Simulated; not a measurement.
# F6Cr2K2, a composed functional: a self-consistent calculation at fixed positions

Program: an electronic-structure code (development build), plane waves with its own PAW datasets. The cell is strained, with displaced atoms. It was generated, and needn't be a real material.

## Input

Lengths are in Å, energies in eV and positions fractional. Keys for the starting density, mixing and convergence are left out.

```yaml
crystal:
  lattice:
    - [-0.233034, 6.121953, 0.086191]
    - [2.894204, 3.201817, 4.368794]
    - [2.74744, 3.065432, -4.182887]
  atoms:
    - { symbol: F, position: [0.944149, 0.24041, 0.259358] }
    - { symbol: F, position: [0.050429, 0.718772, 0.735646] }
    - { symbol: F, position: [0.525925, 0.248275, 0.754299] }
    - { symbol: F, position: [0.552587, 0.703193, 0.215348] }
    - { symbol: F, position: [0.439247, 0.296424, 0.329321] }
    - { symbol: F, position: [0.555874, 0.72417, 0.729171] }
    - { symbol: Cr, position: [0.478202, 0.517795, 0.508298] }
    - { symbol: K, position: [0.029119, 0.231749, 0.740418] }
    - { symbol: K, position: [0.018435, 0.734761, 0.256547] }
    - { symbol: Cr, position: [0.489447, 0.991867, 0.040151] }
kpoints:
  mp_grid: { grid: [4, 4, 4], shift: [0.0, 0.0, 0.0] }
magnetization:
  spin_polarized: false
scf:
  occupations: { method: tetrahedron }
  lower_state_search: "off"
hamiltonian:
  pseudopotentials: { kind: paw }
  xc: { exchange: r2scan, correlation: pbesol }
basis:
  ecutwfc: 500
```

## Result

- Free energy: -14736.6328 eV per cell, -1473.6633 eV per atom (its zero depends on the PAW datasets)
- Valence electrons: 88
- k-points at the start of the run: 36
- Spin: not polarised

Electrons near each atom are the smooth valence density's integral over a sphere (radii in Å: F 0.96, Cr 1.40, K 1.40). The spheres may overlap, only waves up to 11 Å⁻¹ are summed, and the values aren't ionic charges.

| Atom | Electrons |
|---|---|
| F 1 | 6.74 |
| F 2 | 6.79 |
| F 3 | 6.72 |
| F 4 | 6.76 |
| F 5 | 6.78 |
| F 6 | 6.73 |
| Cr 7 | 13.81 |
| K 8 | 7.82 |
| K 9 | 7.81 |
| Cr 10 | 12.87 |

Long-wave Fourier components of the smooth valence density, as its integral over the cell times exp(-iG·r), in electrons:

| h k l | d, Å | Re | Im |
|---|---|---|---|
| 1 1 0 | 5.049 | 2.05 | -0.55 |
| 0 1 0 | 4.921 | -5.40 | 1.64 |
| 1 0 1 | 4.909 | 2.08 | 3.37 |
| 0 0 1 | 4.763 | -4.36 | -1.37 |
| 0 1 -1 | 4.273 | 21.2 | 3.62 |
| 1 0 0 | 4.269 | -21.4 | -1.05 |
| 1 1 1 | 4.209 | -21.6 | -3.52 |
| 1 2 0 | 3.069 | -17.5 | -5.03 |
| 2 1 1 | 3.062 | 19.6 | -3.55 |
| 1 -1 1 | 3.027 | -17.8 | -0.37 |
| 1 1 -1 | 3.013 | -16.8 | -5.67 |
| 0 1 1 | 2.937 | 18.3 | 1.11 |
| 1 0 2 | 2.933 | -17.3 | 0.09 |
| 1 2 -1 | 2.613 | 0.74 | -3.24 |

This state isn't known to be the ground state.
